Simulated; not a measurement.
# Hf4Cr8, r2SCAN: a self-consistent calculation at fixed positions

Program: an electronic-structure code (development build), plane waves with its own PAW datasets. The cell is a known structure type with other elements put in, at an estimated volume. It was generated, and needn't be a real material.

## Input

Lengths are in Å, energies in eV and positions fractional. Keys for the starting density, mixing and convergence are left out.

```yaml
crystal:
  lattice:
    - [5.248798, 0.0, 0.0]
    - [-2.624399, 4.545593, 0.0]
    - [0.0, 0.0, 8.57307]
  atoms:
    - { symbol: Hf, position: [0.3333, 0.6667, 0.058] }
    - { symbol: Hf, position: [0.6666, 0.3333, 0.558] }
    - { symbol: Hf, position: [0.3333, 0.6667, 0.442] }
    - { symbol: Hf, position: [0.6667, 0.3334, 0.942] }
    - { symbol: Cr, position: [0.833, 0.666, 0.25] }
    - { symbol: Cr, position: [0.167, 0.833, 0.75] }
    - { symbol: Cr, position: [0.334, 0.167, 0.25] }
    - { symbol: Cr, position: [0.167, 0.334, 0.75] }
    - { symbol: Cr, position: [0.833, 0.167, 0.25] }
    - { symbol: Cr, position: [0.666, 0.833, 0.75] }
    - { symbol: Cr, position: [0.0, 0.0, 0.0] }
    - { symbol: Cr, position: [0.0, 0.0, 0.5] }
kpoints:
  mp_grid: { grid: [4, 4, 2], shift: [0.0, 0.0, 0.5] }
magnetization:
  spin_polarized: false
scf:
  occupations: { method: gaussian, width: 0.0338 }
  lower_state_search: "off"
hamiltonian:
  pseudopotentials: { kind: paw }
  xc: r2scan
basis:
  ecutwfc: 500
```

## Result

- Free energy: -89990.1526 eV per cell, -7499.1794 eV per atom (its zero depends on the PAW datasets)
- Energy extrapolated to zero smearing: -89990.1501 eV per cell
- Valence electrons: 216
- k-points at the start of the run: 10
- Spin: not polarised

Electrons near each atom are the smooth valence density's integral over a sphere (radii in Å: Hf 1.40, Cr 1.40). The spheres may overlap, only waves up to 11 Å⁻¹ are summed, and the values aren't ionic charges.

| Atom | Electrons |
|---|---|
| Hf 1 | 23.84 |
| Hf 2 | 23.84 |
| Hf 3 | 23.84 |
| Hf 4 | 23.84 |
| Cr 5 | 13.42 |
| Cr 6 | 13.42 |
| Cr 7 | 13.42 |
| Cr 8 | 13.42 |
| Cr 9 | 13.42 |
| Cr 10 | 13.42 |
| Cr 11 | 13.42 |
| Cr 12 | 13.42 |

Long-wave Fourier components of the smooth valence density, as its integral over the cell times exp(-iG·r), in electrons:

| h k l | d, Å | Re | Im |
|---|---|---|---|
| 0 1 0 | 4.546 | -8.17 | 0.01 |
| 1 0 0 | 4.546 | -8.17 | -0.01 |
| 1 -1 0 | 4.546 | -8.18 | -0.01 |
| 0 0 2 | 4.287 | 17.1 | 0.00 |
| 0 1 1 | 4.016 | 5.91 | 0.00 |
| 0 1 -1 | 4.016 | -5.93 | 0.01 |
| 1 0 1 | 4.016 | -5.91 | 0.00 |
| 1 0 -1 | 4.016 | 5.93 | 0.01 |
| 1 -1 1 | 4.016 | 5.92 | 0.01 |
| 1 -1 -1 | 4.016 | -5.92 | -0.01 |
| 0 1 2 | 3.119 | -16.8 | 0.00 |
| 0 1 -2 | 3.119 | -16.8 | 0.01 |
| 1 0 2 | 3.119 | -16.8 | 0.00 |
| 1 0 -2 | 3.119 | -16.8 | -0.01 |

This state isn't known to be the ground state.
